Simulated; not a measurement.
# I2Cu2, HSE06: a self-consistent calculation at fixed positions

Program: an electronic-structure code (development build), plane waves with its own PAW datasets. The cell is a crystal's, with a point defect. It was generated, and needn't be a real material.

## Input

Lengths are in Å, energies in eV and positions fractional. Keys for the starting density, mixing and convergence are left out.

```yaml
crystal:
  lattice:
    - [-3.08603, 0.170468, 2.893325]
    - [3.101644, 0.020437, 2.908939]
    - [-0.150031, 6.306067, 0.190905]
  atoms:
    - { symbol: I, position: [0.017675, 0.522037, 0.251251], spin: 0.0 }
    - { symbol: Cu, position: [0.490387, 0.014794, 0.754091], spin: 1.0 }
    - { symbol: Cu, position: [0.013301, 0.99408, 0.001754], spin: 1.0 }
    - { symbol: I, position: [0.49446, 0.48612, 0.499005], spin: 0.0 }
kpoints:
  mp_grid: { grid: [3, 3, 2], shift: [0, 0, 0] }
magnetization:
  spin_polarized: true
scf:
  occupations: { method: cold, width: 0.0112 }
  lower_state_search: full
hamiltonian:
  pseudopotentials: { kind: paw }
  xc: hse06
basis:
  ecutwfc: 420
```

## Result

The hybrid ran on the mesh above. Its free energy and density were then corrected to a 4×4×3 mesh, by adding the change that a PBE run showed between the two meshes.

- Free energy: -28278.5100 eV per cell, -7069.6275 eV per atom (its zero depends on the PAW datasets)
- Valence electrons: 72
- Spin: collinear
- Total spin moment of the cell: about 0.0 μB

Electrons near each atom are the smooth valence density's integral over a sphere (radii in Å: I 1.40, Cu 1.40). The spheres may overlap, only waves up to 11 Å⁻¹ are summed, and the values aren't ionic charges. The spin moments are the program's own, from other spheres that don't overlap.

| Atom | Electrons | Spin moment, μB |
|---|---|---|
| I 1 | 15.29 | -0.02 |
| Cu 2 | 18.29 | 0.01 |
| Cu 3 | 18.30 | 0.01 |
| I 4 | 15.28 | -0.02 |

Long-wave Fourier components of the smooth valence density, as its integral over the cell times exp(-iG·r), in electrons:

| h k l | d, Å | Re | Im |
|---|---|---|---|
| 0 0 1 | 6.291 | 3.37 | 2.74 |
| 0 1 0 | 4.243 | 7.50 | -0.27 |
| 1 0 0 | 4.212 | -0.10 | -4.24 |
| 1 0 1 | 3.635 | 26.5 | -28.3 |
| 0 1 1 | 3.540 | 30.5 | 28.3 |
| 0 1 -1 | 3.496 | 24.2 | -25.0 |
| 1 0 -1 | 3.379 | 26.1 | 25.5 |
| 0 0 2 | 3.145 | 0.02 | 0.71 |
| 1 -1 0 | 3.091 | 0.06 | -4.99 |
| 1 1 0 | 2.897 | 0.22 | 3.37 |
| 1 -1 1 | 2.829 | 6.23 | -6.04 |
| 1 -1 -1 | 2.723 | 2.48 | 3.51 |
| 1 1 1 | 2.697 | 6.36 | -7.05 |
| 1 0 2 | 2.621 | 9.57 | -0.62 |

This state isn't known to be the ground state.
